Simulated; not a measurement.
# KScS2, r2SCAN: a self-consistent calculation at fixed positions

Program: an electronic-structure code (development build), plane waves with its own PAW datasets. The cell is a known structure type with other elements put in, at an estimated volume. It was generated, and needn't be a real material.

## Input

Lengths are in Å, energies in eV and positions fractional. Keys for the starting density, mixing and convergence are left out.

```yaml
crystal:
  lattice:
    - [1.896884, 3.2855, 0.0]
    - [-1.896884, 3.2855, 0.0]
    - [0.0, -2.19033, 7.480755]
  atoms:
    - { symbol: K, position: [0.0, 0.0, 0.0] }
    - { symbol: Sc, position: [0.5, 0.5, 0.5] }
    - { symbol: S, position: [0.22811, 0.22811, 0.68433] }
    - { symbol: S, position: [0.77189, 0.77189, 0.31567] }
kpoints:
  mp_grid: { grid: [6, 6, 3], shift: [0.5, 0.5, 0.0] }
magnetization:
  spin_polarized: false
scf:
  occupations: { method: fermi_dirac }
  lower_state_search: "off"
hamiltonian:
  pseudopotentials: { kind: paw }
  xc: r2scan
basis:
  ecutwfc: 500
```

## Result

- Free energy: -5502.8041 eV per cell, -1375.7010 eV per atom (its zero depends on the PAW datasets)
- Energy extrapolated to zero smearing: -5502.8041 eV per cell
- Valence electrons: 32
- k-points at the start of the run: 33
- Spin: not polarised

Electrons near each atom are the smooth valence density's integral over a sphere (radii in Å: K 1.40, Sc 1.40, S 1.32). The spheres may overlap, only waves up to 11 Å⁻¹ are summed, and the values aren't ionic charges.

| Atom | Electrons |
|---|---|
| K 1 | 7.85 |
| Sc 2 | 9.51 |
| S 3 | 5.44 |
| S 4 | 5.44 |

Long-wave Fourier components of the smooth valence density, as its integral over the cell times exp(-iG·r), in electrons:

| h k l | d, Å | Re | Im |
|---|---|---|---|
| 0 0 1 | 7.481 | -6.16 | 0.00 |
| 0 0 2 | 3.740 | 8.20 | 0.00 |
| 0 1 0 | 3.251 | -0.37 | 0.00 |
| 1 0 0 | 3.251 | -0.37 | 0.00 |
| 1 1 -1 | 3.251 | -0.37 | 0.00 |
| 0 1 -1 | 3.153 | 6.13 | 0.00 |
| 1 1 0 | 3.153 | 6.13 | 0.00 |
| 1 0 -1 | 3.153 | 6.13 | 0.00 |
| 1 1 -2 | 2.835 | 14.9 | 0.00 |
| 0 1 1 | 2.835 | 14.9 | 0.00 |
| 1 0 1 | 2.835 | 14.9 | 0.00 |
| 0 1 -2 | 2.651 | 1.52 | 0.00 |
| 1 0 -2 | 2.651 | 1.52 | 0.00 |
| 1 1 1 | 2.651 | 1.52 | 0.00 |

This state isn't known to be the ground state.
